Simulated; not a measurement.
# ReO6Sr2Mn, PBE: a self-consistent calculation at fixed positions

Program: an electronic-structure code (development build), plane waves with its own PAW datasets. The cell is a known structure type with other elements put in, then strained and with its atoms displaced. It was generated, and needn't be a real material.

## Input

Lengths are in Å, energies in eV and positions fractional. Keys for the starting density, mixing and convergence are left out.

```yaml
crystal:
  lattice:
    - [-0.004074, 5.555197, -0.018038]
    - [5.760495, -0.004074, -0.031124]
    - [2.900543, 2.788504, -4.118121]
  atoms:
    - { symbol: Re, position: [0.508402, 0.503039, 0.022216] }
    - { symbol: O, position: [0.227372, 0.243441, 0.497509] }
    - { symbol: O, position: [0.735151, 0.757938, 0.495233] }
    - { symbol: O, position: [0.25771, 0.258068, 0.005246] }
    - { symbol: O, position: [0.323406, 0.764335, 0.992986] }
    - { symbol: O, position: [0.813208, 0.734906, 0.951805] }
    - { symbol: O, position: [0.704998, 0.206282, 0.010628] }
    - { symbol: Sr, position: [0.734138, 0.232719, 0.523329] }
    - { symbol: Sr, position: [0.250306, 0.728203, 0.511167] }
    - { symbol: Mn, position: [0.035256, 0.957289, 0.00297] }
kpoints:
  mp_grid: { grid: [4, 4, 5], shift: [0.5, 0.0, 0.0] }
magnetization:
  spin_polarized: false
scf:
  occupations: { method: fermi_dirac }
  lower_state_search: "off"
hamiltonian:
  pseudopotentials: { kind: paw }
  xc: pbe
basis:
  ecutwfc: 420
```

## Result

- Free energy: -25264.5225 eV per cell, -2526.4522 eV per atom (its zero depends on the PAW datasets)
- Energy extrapolated to zero smearing: -25264.4327 eV per cell
- Valence electrons: 86
- k-points at the start of the run: 40
- Spin: not polarised

Electrons near each atom are the smooth valence density's integral over a sphere (radii in Å: Re 1.40, O 0.95, Sr 1.40, Mn 1.40). The spheres may overlap, only waves up to 11 Å⁻¹ are summed, and the values aren't ionic charges.

| Atom | Electrons |
|---|---|
| Re 1 | 14.40 |
| O 2 | 5.67 |
| O 3 | 5.61 |
| O 4 | 5.63 |
| O 5 | 5.82 |
| O 6 | 5.73 |
| O 7 | 5.62 |
| Sr 8 | 8.02 |
| Sr 9 | 8.02 |
| Mn 10 | 14.72 |

Long-wave Fourier components of the smooth valence density, as its integral over the cell times exp(-iG·r), in electrons:

| h k l | d, Å | Re | Im |
|---|---|---|---|
| 0 1 1 | 4.735 | 0.24 | 4.36 |
| 0 1 0 | 4.687 | 2.40 | 3.57 |
| 1 0 1 | 4.611 | -2.01 | -0.59 |
| 1 0 0 | 4.583 | -1.38 | -2.15 |
| 0 0 1 | 4.093 | 19.9 | 0.70 |
| 1 -1 0 | 4.002 | 18.4 | -4.37 |
| 1 1 1 | 3.996 | 18.5 | -0.56 |
| 0 2 1 | 2.880 | 17.3 | 2.04 |
| 1 1 2 | 2.877 | 16.8 | -5.09 |
| 1 -1 -1 | 2.866 | 15.6 | -5.85 |
| 1 -1 1 | 2.857 | 16.3 | -8.38 |
| 1 1 0 | 2.842 | 16.3 | 2.18 |
| 2 0 1 | 2.778 | 18.1 | -0.33 |
| 0 1 2 | 2.477 | -0.03 | 3.29 |

This state isn't known to be the ground state.
